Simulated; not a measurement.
# In2ZnTe4, r2SCAN: a self-consistent calculation at fixed positions

Program: an electronic-structure code (development build), plane waves with its own PAW datasets. The cell is a known structure type with other elements put in, then strained and with its atoms displaced. It was generated, and needn't be a real material.

## Input

Lengths are in Å, energies in eV and positions fractional. Keys for the starting density, mixing and convergence are left out.

```yaml
crystal:
  lattice:
    - [0.101382, 6.077362, 0.006074]
    - [6.281275, 0.101382, 0.089357]
    - [3.100326, 3.083186, -6.039968]
  atoms:
    - { symbol: In, position: [0.452195, 0.487728, 0.014104] }
    - { symbol: Zn, position: [0.978236, 0.003852, 0.017319] }
    - { symbol: In, position: [0.759707, 0.255827, 0.492259] }
    - { symbol: Te, position: [0.375999, 0.390825, 0.74038] }
    - { symbol: Te, position: [0.5995, 0.10885, 0.263665] }
    - { symbol: Te, position: [0.904689, 0.910292, 0.713578] }
    - { symbol: Te, position: [0.106982, 0.650635, 0.261869] }
kpoints:
  mp_grid: { grid: [4, 3, 3], shift: [0.0, 0.5, 0.0] }
magnetization:
  spin_polarized: false
scf:
  occupations: { method: gaussian, width: 0.0171 }
  lower_state_search: "off"
hamiltonian:
  pseudopotentials: { kind: paw }
  xc: r2scan
basis:
  ecutwfc: 500
```

## Result

- Free energy: -42530.9742 eV per cell, -6075.8535 eV per atom (its zero depends on the PAW datasets)
- Energy extrapolated to zero smearing: -42530.9742 eV per cell
- Valence electrons: 102
- k-points at the start of the run: 19
- Spin: not polarised

Electrons near each atom are the smooth valence density's integral over a sphere (radii in Å: In 1.40, Zn 1.40, Te 1.40). The spheres may overlap, only waves up to 11 Å⁻¹ are summed, and the values aren't ionic charges.

| Atom | Electrons |
|---|---|
| In 1 | 11.53 |
| Zn 2 | 11.20 |
| In 3 | 11.66 |
| Te 4 | 14.25 |
| Te 5 | 14.22 |
| Te 6 | 14.20 |
| Te 7 | 14.24 |

Long-wave Fourier components of the smooth valence density, as the integral over the cell of the density times exp(-iG·r), in electrons:

| h k l | d, Å | Re | Im |
|---|---|---|---|
| 0 0 1 | 6.086 | 4.47 | -2.86 |
| 0 1 0 | 5.646 | 3.04 | -10.7 |
| 0 1 1 | 5.514 | 1.30 | 6.32 |
| 1 0 0 | 5.438 | 2.07 | 6.53 |
| 1 0 1 | 5.433 | -0.26 | -12.0 |
| 1 1 1 | 4.439 | 9.30 | 6.68 |
| 1 -1 0 | 4.295 | 9.74 | 1.52 |
| 1 1 0 | 3.623 | 29.1 | 45.7 |
| 1 1 2 | 3.550 | 25.6 | -42.0 |
| 1 -1 1 | 3.541 | 19.9 | 44.0 |
| 1 -1 -1 | 3.478 | 28.7 | -37.1 |
| 0 1 -1 | 3.454 | -3.41 | 8.11 |
| 1 0 -1 | 3.376 | -2.47 | -11.2 |
| 1 0 2 | 3.372 | 1.98 | 5.63 |

This state isn't known to be the ground state.
